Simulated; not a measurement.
# O4Zr2, r2SCAN: a self-consistent calculation at fixed positions

Program: an electronic-structure code (development build), plane waves with its own PAW datasets. The cell is strained, with displaced atoms. It was generated, and needn't be a real material.

## Input

Lengths are in Å, energies in eV and positions fractional. Keys for the starting density, mixing and convergence are left out.

```yaml
crystal:
  lattice:
    - [3.65958571, 0.00176585, -0.00162831]
    - [0.00176585, 3.66273815, -0.00074073]
    - [-0.00234924, -0.00106868, 5.28398862]
  atoms:
    - { symbol: O, position: [0.02124482, 0.50177005, 0.0359426] }
    - { symbol: O, position: [0.99653453, 0.50972953, 0.55754526] }
    - { symbol: O, position: [0.52508479, 0.98121766, 0.44160762] }
    - { symbol: O, position: [0.48556821, 0.02838598, 0.94898311] }
    - { symbol: Zr, position: [0.00648559, 0.00794392, 0.00437686] }
    - { symbol: Zr, position: [0.48471773, 0.49175269, 0.50028069] }
kpoints:
  mp_grid: { grid: [5, 5, 4], shift: [0.5, 0.5, 0.0] }
magnetization:
  spin_polarized: false
scf:
  occupations: { method: fermi_dirac, width: 0.04 }
  lower_state_search: "off"
hamiltonian:
  pseudopotentials: { kind: paw }
  xc: r2scan
basis:
  ecutwfc: 500
```

## Result

- Free energy: -10668.4711 eV per cell, -1778.0785 eV per atom (its zero depends on the PAW datasets)
- Energy extrapolated to zero smearing: -10668.4711 eV per cell
- Valence electrons: 48
- k-points at the start of the run: 51
- Spin: not polarised

Electrons near each atom are the smooth valence density's integral over a sphere (radii in Å: O 0.95, Zr 1.40). The spheres may overlap, only waves up to 11 Å⁻¹ are summed, and the values aren't ionic charges.

| Atom | Electrons |
|---|---|
| O 1 | 6.01 |
| O 2 | 5.98 |
| O 3 | 5.97 |
| O 4 | 5.99 |
| Zr 5 | 11.60 |
| Zr 6 | 11.45 |

Long-wave Fourier components of the smooth valence density, as its integral over the cell times exp(-iG·r), in electrons:

| h k l | d, Å | Re | Im |
|---|---|---|---|
| 0 0 1 | 5.284 | 0.33 | 0.25 |
| 0 1 0 | 3.663 | -0.11 | -0.65 |
| 1 0 0 | 3.660 | 0.08 | -1.21 |
| 0 1 -1 | 3.011 | 11.3 | -0.51 |
| 1 0 -1 | 3.010 | 11.6 | -2.03 |
| 0 1 1 | 3.010 | 12.0 | -2.45 |
| 1 0 1 | 3.007 | 12.0 | -0.82 |
| 0 0 2 | 2.642 | 24.0 | 0.40 |
| 1 1 0 | 2.590 | -6.81 | 1.56 |
| 1 -1 0 | 2.588 | -6.45 | 0.45 |
| 1 1 -1 | 2.326 | -0.14 | -0.02 |
| 1 1 1 | 2.325 | -0.13 | -0.88 |
| 1 -1 -1 | 2.324 | -1.08 | -0.87 |
| 1 -1 1 | 2.324 | 0.70 | -1.74 |

This state isn't known to be the ground state.
